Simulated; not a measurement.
# Se2Mo, BLYP: a self-consistent calculation at fixed positions

Program: an electronic-structure code (development build), plane waves with its own PAW datasets. The cell is strained, with displaced atoms. It was generated, and needn't be a real material.

## Input

Lengths are in Å, energies in eV and positions fractional. Keys for the starting density, mixing and convergence are left out.

```yaml
crystal:
  lattice:
    - [3.359206, -0.038973, 0.010524]
    - [-1.713355, 2.838362, 0.03485]
    - [-1.670189, 1.050059, 6.458731]
  atoms:
    - { symbol: Se, position: [0.778164, 0.270131, 0.238619] }
    - { symbol: Mo, position: [0.327451, 0.667926, 0.003957] }
    - { symbol: Se, position: [0.617388, 0.415681, 0.761446] }
kpoints:
  mp_grid: { grid: [6, 6, 3], shift: [0.0, 0.0, 0.5] }
magnetization:
  spin_polarized: false
scf:
  occupations: { method: fermi_dirac }
  lower_state_search: "off"
hamiltonian:
  pseudopotentials: { kind: paw }
  xc: blyp
basis:
  ecutwfc: 420
```

## Result

- Free energy: -15930.4472 eV per cell, -5310.1491 eV per atom (its zero depends on the PAW datasets)
- Energy extrapolated to zero smearing: -15930.4455 eV per cell
- Valence electrons: 46
- k-points at the start of the run: 56
- Spin: not polarised

Electrons near each atom are the smooth valence density's integral over a sphere (radii in Å: Se 1.40, Mo 1.40). The spheres may overlap, only waves up to 11 Å⁻¹ are summed, and the values aren't ionic charges.

| Atom | Electrons |
|---|---|
| Se 1 | 15.39 |
| Mo 2 | 13.09 |
| Se 3 | 15.32 |

Long-wave Fourier components of the smooth valence density, as its integral over the cell times exp(-iG·r), in electrons:

| h k l | d, Å | Re | Im |
|---|---|---|---|
| 0 0 1 | 6.449 | 14.1 | -0.30 |
| 0 0 2 | 3.224 | -14.2 | -0.40 |
| 1 -1 -1 | 2.887 | -15.4 | -8.31 |
| 1 0 0 | 2.833 | -9.36 | 11.0 |
| 1 -1 0 | 2.785 | -11.1 | -3.36 |
| 0 1 0 | 2.777 | -13.8 | -9.33 |
| 0 1 1 | 2.726 | -8.98 | -2.46 |
| 1 0 -1 | 2.724 | -6.69 | 4.31 |
| 1 -1 -2 | 2.507 | 1.63 | 11.9 |
| 1 0 1 | 2.481 | -0.39 | -12.9 |
| 0 1 -1 | 2.405 | 0.84 | 10.8 |
| 1 -1 1 | 2.319 | 5.66 | 15.8 |
| 0 1 2 | 2.309 | 5.67 | 17.3 |
| 1 0 -2 | 2.276 | 2.29 | -18.2 |

This state isn't known to be the ground state.
